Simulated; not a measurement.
# O6Pb2Ti2, PBE +U: a self-consistent calculation at fixed positions

Program: an electronic-structure code (development build), plane waves with its own PAW datasets. The cell matches entry 1521255 of the Crystallography Open Database, at 1.002 times its volume per atom.

## Input

Lengths are in Å, energies in eV and positions fractional. Keys for the starting density, mixing and convergence are left out.

```yaml
crystal:
  lattice:
    - [3.90699947, 0.0, 0.0]
    - [0.0, 3.90699947, 0.0]
    - [0.0, 0.0, 8.27616559]
  atoms:
    - { symbol: O, position: [0.5, 0.0, 0.3065] }
    - { symbol: O, position: [0.5, 0.0, 0.8065] }
    - { symbol: O, position: [0.0, 0.5, 0.3065] }
    - { symbol: O, position: [0.0, 0.5, 0.8065] }
    - { symbol: O, position: [0.5, 0.5, 0.06695] }
    - { symbol: O, position: [0.5, 0.5, 0.56695] }
    - { symbol: Pb, position: [0.0, 0.0, 0.0] }
    - { symbol: Pb, position: [0.0, 0.0, 0.5] }
    - { symbol: Ti, position: [0.5, 0.5, 0.26405] }
    - { symbol: Ti, position: [0.5, 0.5, 0.76405] }
kpoints:
  mp_grid: { grid: [5, 5, 2], shift: [0.0, 0.0, 0.5] }
magnetization:
  spin_polarized: true
scf:
  occupations: { method: fermi_dirac }
hamiltonian:
  pseudopotentials: { kind: paw }
  xc: pbe
  hubbard:
    projectors: all-electron-ortho-atomic
    sites: [{ species: Ti, l: d, u_eff: 2.22 }]
basis:
  ecutwfc: 420
```

## Result

- Free energy: -32220.4564 eV per cell, -3222.0456 eV per atom (its zero depends on the PAW datasets)
- Energy extrapolated to zero smearing: -32220.4564 eV per cell
- Valence electrons: 88
- k-points at the start of the run: 6
- Spin: collinear, with every site's spin moment under 0.01 μB

Electrons near each atom are the smooth valence density's integral over a sphere (radii in Å: O 0.95, Pb 1.40, Ti 1.40). The spheres may overlap, only waves up to 11 Å⁻¹ are summed, and the values aren't ionic charges.

| Atom | Electrons |
|---|---|
| O 1 | 5.72 |
| O 2 | 5.72 |
| O 3 | 5.72 |
| O 4 | 5.72 |
| O 5 | 5.82 |
| O 6 | 5.82 |
| Pb 7 | 11.84 |
| Pb 8 | 11.84 |
| Ti 9 | 12.48 |
| Ti 10 | 12.48 |

Long-wave Fourier components of the smooth valence density, as its integral over the cell times exp(-iG·r), in electrons:

| h k l | d, Å | Re | Im |
|---|---|---|---|
| 0 0 2 | 4.138 | -6.98 | 8.84 |
| 0 1 0 | 3.907 | -8.64 | 0.00 |
| 1 0 0 | 3.907 | -8.64 | 0.00 |
| 0 1 2 | 2.841 | 21.8 | 4.06 |
| 0 1 -2 | 2.841 | 21.8 | -4.06 |
| 1 0 2 | 2.841 | 21.8 | 4.06 |
| 1 0 -2 | 2.841 | 21.8 | -4.06 |
| 1 1 0 | 2.763 | 18.5 | 0.00 |
| 1 -1 0 | 2.763 | 18.5 | 0.00 |
| 1 1 2 | 2.298 | 15.4 | -13.0 |
| 1 1 -2 | 2.298 | 15.4 | 13.0 |
| 1 -1 2 | 2.298 | 15.4 | -13.0 |
| 1 -1 -2 | 2.298 | 15.4 | 13.0 |
| 0 0 4 | 2.069 | 19.5 | -22.5 |

This state isn't known to be the ground state.
